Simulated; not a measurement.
# B6Zr3Cu4, PBE: a self-consistent calculation at fixed positions

Program: an electronic-structure code (development build), plane waves with its own PAW datasets. The cell is a known structure type with other elements put in, then strained and with its atoms displaced. It was generated, and needn't be a real material.

## Input

Lengths are in Å, energies in eV and positions fractional. Keys for the starting density, mixing and convergence are left out.

```yaml
crystal:
  lattice:
    - [-0.001122, 3.397257, 0.00051]
    - [3.410607, -0.001122, 0.003171]
    - [1.692773, 1.696142, -12.856399]
  atoms:
    - { symbol: B, position: [0.823902, 0.837293, 0.29464] }
    - { symbol: B, position: [0.177054, 0.142837, 0.70898] }
    - { symbol: Zr, position: [0.063239, 0.984939, 0.000457] }
    - { symbol: B, position: [0.805467, 0.260766, 0.499581] }
    - { symbol: B, position: [0.22522, 0.699509, 0.517127] }
    - { symbol: B, position: [0.537743, 0.442384, 0.083438] }
    - { symbol: B, position: [0.53197, 0.543127, 0.924308] }
    - { symbol: Cu, position: [0.553666, 0.140078, 0.813731] }
    - { symbol: Cu, position: [0.022051, 0.567915, 0.850551] }
    - { symbol: Cu, position: [0.379599, 0.937501, 0.205236] }
    - { symbol: Cu, position: [0.883897, 0.402313, 0.188266] }
    - { symbol: Zr, position: [0.388752, 0.275865, 0.36621] }
    - { symbol: Zr, position: [0.646687, 0.728529, 0.63513] }
kpoints:
  mp_grid: { grid: [5, 5, 2], shift: [0.0, 0.0, 0.0] }
magnetization:
  spin_polarized: false
scf:
  occupations: { method: fermi_dirac }
  lower_state_search: "off"
hamiltonian:
  pseudopotentials: { kind: paw }
  xc: pbe
basis:
  ecutwfc: 420
```

## Result

- Free energy: -39984.5018 eV per cell, -3075.7309 eV per atom (its zero depends on the PAW datasets)
- Energy extrapolated to zero smearing: -39984.3868 eV per cell
- Valence electrons: 130
- k-points at the start of the run: 26
- Spin: not polarised

Electrons near each atom are the smooth valence density's integral over a sphere (radii in Å: B 1.15, Zr 1.40, Cu 1.40). The spheres may overlap, only waves up to 11 Å⁻¹ are summed, and the values aren't ionic charges.

| Atom | Electrons |
|---|---|
| B 1 | 2.96 |
| B 2 | 2.71 |
| Zr 3 | 10.23 |
| B 4 | 2.65 |
| B 5 | 2.66 |
| B 6 | 2.84 |
| B 7 | 3.24 |
| Cu 8 | 19.26 |
| Cu 9 | 19.46 |
| Cu 10 | 19.33 |
| Cu 11 | 19.39 |
| Zr 12 | 10.32 |
| Zr 13 | 10.36 |

Long-wave Fourier components of the smooth valence density, as its integral over the cell times exp(-iG·r), in electrons:

| h k l | d, Å | Re | Im |
|---|---|---|---|
| 0 0 1 | 12.858 | 24.6 | -2.73 |
| 0 0 2 | 6.429 | -34.4 | 7.19 |
| 0 0 3 | 4.286 | -37.2 | 17.1 |
| 0 1 0 | 3.382 | 0.32 | -7.82 |
| 0 1 1 | 3.380 | -4.71 | -6.02 |
| 1 0 0 | 3.368 | -3.04 | 1.79 |
| 1 0 1 | 3.368 | 5.14 | -1.07 |
| 0 0 4 | 3.215 | -9.08 | 4.47 |
| 0 1 -1 | 3.171 | 4.46 | 1.95 |
| 0 1 2 | 3.167 | 7.47 | 2.66 |
| 1 0 -1 | 3.159 | 19.7 | -0.73 |
| 1 0 2 | 3.158 | 18.6 | -2.57 |
| 0 1 -2 | 2.845 | -11.5 | 12.2 |
| 0 1 3 | 2.840 | -4.87 | 5.54 |

This state isn't known to be the ground state.
